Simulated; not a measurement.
# Ni2F2, r2SCAN50: a self-consistent calculation at fixed positions

Program: an electronic-structure code (development build), plane waves with its own PAW datasets. The cell is a known structure type with other elements put in, at an estimated volume. It was generated, and needn't be a real material.

## Input

Lengths are in Å, energies in eV and positions fractional. Keys for the starting density, mixing and convergence are left out.

```yaml
crystal:
  lattice:
    - [3.17523583, 0.0, 0.0]
    - [-1.58761742, 2.74983586, 0.0]
    - [0.0, 0.0, 5.08281213]
  atoms:
    - { symbol: Ni, position: [0.3333, 0.6667, 0.0], spin: 2.0 }
    - { symbol: Ni, position: [0.6666, 0.3333, 0.5], spin: -2.0 }
    - { symbol: F, position: [0.3333, 0.6667, 0.3821] }
    - { symbol: F, position: [0.6666, 0.3333, 0.8821] }
kpoints:
  mp_grid: { grid: [7, 7, 4], shift: [0, 0, 0] }
magnetization:
  spin_polarized: true
scf:
  occupations: { method: fermi_dirac }
hamiltonian:
  pseudopotentials: { kind: paw }
  xc: r2scan50
basis:
  ecutwfc: 500
```

## Result

- Free energy: -13297.5917 eV per cell, -3324.3979 eV per atom (its zero depends on the PAW datasets)
- Energy extrapolated to zero smearing: -13297.5917 eV per cell
- Valence electrons: 50
- k-points at the start of the run: 60
- Spin: collinear
- Total spin moment of the cell: about 0.0 μB

Electrons near each atom are the smooth valence density's integral over a sphere (radii in Å: Ni 1.38, F 0.96). The spheres may overlap, only waves up to 11 Å⁻¹ are summed, and the values aren't ionic charges. The spin moments are the program's own, from other spheres that don't overlap.

| Atom | Electrons | Spin moment, μB |
|---|---|---|
| Ni 1 | 18.06 | 0.93 |
| Ni 2 | 18.06 | -0.93 |
| F 3 | 6.90 | -0.01 |
| F 4 | 6.90 | 0.01 |

Long-wave Fourier components of the smooth valence density, as its integral over the cell times exp(-iG·r), in electrons:

| h k l | d, Å | Re | Im |
|---|---|---|---|
| 0 1 0 | 2.750 | -18.5 | 0.12 |
| 1 0 0 | 2.750 | -18.5 | -0.01 |
| 1 -1 0 | 2.750 | -18.5 | -0.13 |
| 0 0 2 | 2.541 | 26.1 | 9.93 |
| 0 1 1 | 2.419 | 5.60 | 15.2 |
| 0 1 -1 | 2.419 | -5.62 | 15.2 |
| 1 0 1 | 2.419 | -5.55 | -15.1 |
| 1 0 -1 | 2.419 | 5.56 | -15.1 |
| 1 -1 1 | 2.419 | 5.62 | 15.2 |
| 1 -1 -1 | 2.419 | -5.61 | 15.2 |
| 0 1 2 | 1.866 | -10.4 | -3.60 |
| 0 1 -2 | 1.866 | -10.6 | 3.81 |
| 1 0 2 | 1.866 | -10.4 | -3.64 |
| 1 0 -2 | 1.866 | -10.4 | 3.64 |

This state isn't known to be the ground state.
